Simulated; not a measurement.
# In2Tb4, PBE: a self-consistent calculation at fixed positions

Program: an electronic-structure code (development build), plane waves with its own PAW datasets. The cell is strained, with displaced atoms. It was generated, and needn't be a real material.

## Input

Lengths are in Å, energies in eV and positions fractional. Keys for the starting density, mixing and convergence are left out.

```yaml
crystal:
  lattice:
    - [5.338345, 0.011553, -0.044571]
    - [-2.659167, 4.695752, 0.117934]
    - [-0.055796, 0.138263, 6.696986]
  atoms:
    - { symbol: In, position: [0.329468, 0.671334, 0.234932] }
    - { symbol: In, position: [0.644946, 0.355061, 0.759259] }
    - { symbol: Tb, position: [0.296289, 0.636083, 0.762344] }
    - { symbol: Tb, position: [0.687078, 0.335411, 0.237952] }
    - { symbol: Tb, position: [0.007637, 0.005815, 0.987186] }
    - { symbol: Tb, position: [0.017533, 0.993291, 0.487973] }
kpoints:
  mp_grid: { grid: [4, 4, 3], shift: [0.5, 0.5, 0.5] }
magnetization:
  spin_polarized: false
scf:
  occupations: { method: fermi_dirac }
  lower_state_search: "off"
hamiltonian:
  pseudopotentials: { kind: paw }
  xc: pbe
basis:
  ecutwfc: 420
```

## Result

- Free energy: -50952.8506 eV per cell, -8492.1418 eV per atom (its zero depends on the PAW datasets)
- Energy extrapolated to zero smearing: -50951.2627 eV per cell
- Valence electrons: 102
- k-points at the start of the run: 24
- Spin: not polarised

Electrons near each atom are the smooth valence density's integral over a sphere (radii in Å: In 1.40, Tb 1.40). The spheres may overlap, only waves up to 11 Å⁻¹ are summed, and the values aren't ionic charges.

| Atom | Electrons |
|---|---|
| In 1 | 11.59 |
| In 2 | 11.60 |
| Tb 3 | 16.93 |
| Tb 4 | 16.91 |
| Tb 5 | 16.91 |
| Tb 6 | 16.88 |

Long-wave Fourier components of the smooth valence density, as its integral over the cell times exp(-iG·r), in electrons:

| h k l | d, Å | Re | Im |
|---|---|---|---|
| 0 0 1 | 6.692 | 4.35 | 0.12 |
| 0 1 0 | 4.699 | 1.35 | -0.58 |
| 1 0 0 | 4.651 | 8.72 | -3.82 |
| 1 -1 0 | 4.632 | 4.76 | -3.15 |
| 0 1 1 | 3.922 | -8.64 | -4.09 |
| 1 -1 -1 | 3.872 | 4.43 | -1.47 |
| 1 0 1 | 3.829 | 8.94 | 0.61 |
| 1 0 -1 | 3.809 | -11.7 | 0.27 |
| 0 1 -1 | 3.773 | 4.62 | 2.35 |
| 1 -1 1 | 3.748 | -7.62 | 5.75 |
| 0 0 2 | 3.346 | -16.5 | 3.34 |
| 0 1 2 | 2.780 | 40.8 | 3.91 |
| 1 -1 -2 | 2.758 | 39.5 | -5.18 |
| 1 0 2 | 2.724 | 37.3 | 2.84 |

This state isn't known to be the ground state.
